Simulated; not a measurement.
# Si4Au4Cd4, a composed functional: a self-consistent calculation at fixed positions

Program: an electronic-structure code (development build), plane waves with its own PAW datasets. The cell is disordered. It was generated, and needn't be a real material.

## Input

Lengths are in Å, energies in eV and positions fractional. Keys for the starting density, mixing and convergence are left out.

```yaml
crystal:
  lattice:
    - [6.67454, 0.524321, -0.04594]
    - [-0.981312, 6.397797, -0.448319]
    - [-0.371945, -2.172694, 6.869526]
  atoms:
    - { symbol: Si, position: [0.617205, 0.567489, 0.308404] }
    - { symbol: Si, position: [0.789726, 0.361632, 0.945246] }
    - { symbol: Si, position: [0.975925, 0.006358, 0.237646] }
    - { symbol: Si, position: [0.626997, 0.097743, 0.110072] }
    - { symbol: Au, position: [0.47102, 0.614613, 0.92717] }
    - { symbol: Au, position: [0.873487, 0.751773, 0.837078] }
    - { symbol: Au, position: [0.202878, 0.290193, 0.592106] }
    - { symbol: Au, position: [0.382398, 0.91158, 0.321282] }
    - { symbol: Cd, position: [0.749387, 0.290577, 0.528186] }
    - { symbol: Cd, position: [0.23183, 0.344054, 0.189199] }
    - { symbol: Cd, position: [0.016603, 0.713235, 0.443915] }
    - { symbol: Cd, position: [0.29588, 0.974995, 0.809829] }
kpoints:
  mp_grid: { grid: [3, 3, 3], shift: [0.0, 0.5, 0.0] }
magnetization:
  spin_polarized: false
scf:
  occupations: { method: methfessel_paxton, width: 0.1498 }
  lower_state_search: "off"
hamiltonian:
  pseudopotentials: { kind: paw }
  xc: { exchange: { rpw86: 0.33, b88: 0.67 }, correlation: vwn5 }
basis:
  ecutwfc: 420
```

## Result

- Free energy: -89160.6249 eV per cell, -7430.0521 eV per atom (its zero depends on the PAW datasets)
- Energy extrapolated to zero smearing: -89160.6230 eV per cell
- Valence electrons: 172
- k-points at the start of the run: 14
- Spin: not polarised

Electrons near each atom are the smooth valence density's integral over a sphere (radii in Å: Si 1.40, Au 1.40, Cd 1.40). The spheres may overlap, only waves up to 11 Å⁻¹ are summed, and the values aren't ionic charges.

| Atom | Electrons |
|---|---|
| Si 1 | 3.00 |
| Si 2 | 2.91 |
| Si 3 | 3.05 |
| Si 4 | 3.09 |
| Au 5 | 17.74 |
| Au 6 | 17.74 |
| Au 7 | 17.74 |
| Au 8 | 17.77 |
| Cd 9 | 18.69 |
| Cd 10 | 18.71 |
| Cd 11 | 18.72 |
| Cd 12 | 18.66 |

Long-wave Fourier components of the smooth valence density, as its integral over the cell times exp(-iG·r), in electrons:

| h k l | d, Å | Re | Im |
|---|---|---|---|
| 0 0 1 | 6.700 | -14.6 | 6.25 |
| 1 0 0 | 6.633 | 1.84 | -30.3 |
| 0 1 0 | 6.029 | -2.54 | 5.65 |
| 0 1 -1 | 5.607 | 7.32 | 17.1 |
| 1 0 -1 | 5.011 | -12.2 | -7.82 |
| 1 -1 0 | 4.726 | 2.76 | -18.5 |
| 1 0 1 | 4.463 | -34.0 | -0.18 |
| 1 -1 1 | 4.293 | 44.0 | 27.7 |
| 1 1 -1 | 4.271 | -8.89 | -12.9 |
| 1 1 0 | 4.237 | -15.6 | -9.80 |
| 0 1 1 | 3.841 | -9.20 | 22.0 |
| 1 -1 -1 | 3.539 | 11.4 | 4.88 |
| 0 1 -2 | 3.521 | 34.7 | -22.9 |
| 0 0 2 | 3.350 | 1.51 | 24.3 |

This state isn't known to be the ground state.
